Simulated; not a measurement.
# SnNi2Cu, LDA: a self-consistent calculation at fixed positions

Program: an electronic-structure code (development build), plane waves with its own PAW datasets. The cell is strained, with displaced atoms. It was generated, and needn't be a real material.

## Input

Lengths are in Å, energies in eV and positions fractional. Keys for the starting density, mixing and convergence are left out.

```yaml
crystal:
  lattice:
    - [-0.027024, 2.884435, 3.050675]
    - [3.042107, -0.102134, 3.125785]
    - [3.00269, 2.920128, -0.062717]
  atoms:
    - { symbol: Sn, position: [0.493458, 0.496203, 0.504095] }
    - { symbol: Ni, position: [0.239795, 0.250446, 0.249772], spin: 2, spin_axis: [0.72694, 0.68633, 0.02251] }
    - { symbol: Ni, position: [0.737212, 0.748143, 0.753392], spin: 2, spin_axis: [0.29898, -0.46372, -0.83401] }
    - { symbol: Cu, position: [0.997549, 0.009516, 0.999347], spin: 1, spin_axis: [-0.57474, -0.33691, 0.74576] }
kpoints:
  mp_grid: { grid: [5, 5, 5], shift: [0.5, 0.5, 0.5] }
magnetization:
  noncollinear: true
  spin_orbit: false
scf:
  occupations: { method: fermi_dirac }
hamiltonian:
  pseudopotentials: { kind: paw }
  xc: lda
basis:
  ecutwfc: 420
```

## Result

- Free energy: -23982.2983 eV per cell, -5995.5746 eV per atom (its zero depends on the PAW datasets)
- Energy extrapolated to zero smearing: -23982.2592 eV per cell
- Valence electrons: 69
- k-points at the start of the run: 125
- Spin: spinor wavefunctions, with every site's spin moment under 0.01 μB

Electrons near each atom are the smooth valence density's integral over a sphere (radii in Å: Sn 1.40, Ni 1.38, Cu 1.40). The spheres may overlap, only waves up to 11 Å⁻¹ are summed, and the values aren't ionic charges.

| Atom | Electrons |
|---|---|
| Sn 1 | 12.53 |
| Ni 2 | 17.72 |
| Ni 3 | 17.73 |
| Cu 4 | 18.65 |

Long-wave Fourier components of the smooth valence density, as the integral over the cell of the density times exp(-iG·r), in electrons:

| h k l | d, Å | Re | Im |
|---|---|---|---|
| 0 1 0 | 3.587 | 6.05 | -1.16 |
| 0 0 1 | 3.524 | 6.65 | 0.30 |
| 1 0 0 | 3.471 | 6.10 | -0.15 |
| 1 1 1 | 3.428 | 6.46 | -0.97 |
| 1 1 0 | 3.117 | -4.49 | -2.25 |
| 0 1 1 | 3.035 | -4.58 | -0.68 |
| 1 0 1 | 2.951 | -4.52 | -1.29 |
| 0 1 -1 | 2.193 | 40.5 | -0.16 |
| 1 2 1 | 2.178 | 40.2 | 0.75 |
| 1 0 -1 | 2.171 | 40.1 | 2.36 |
| 1 -1 0 | 2.139 | 39.7 | 2.49 |
| 2 1 1 | 2.096 | 38.8 | 3.16 |
| 1 1 2 | 2.093 | 39.0 | 0.88 |
| 1 2 0 | 1.896 | 6.46 | -1.53 |

This state isn't known to be the ground state.
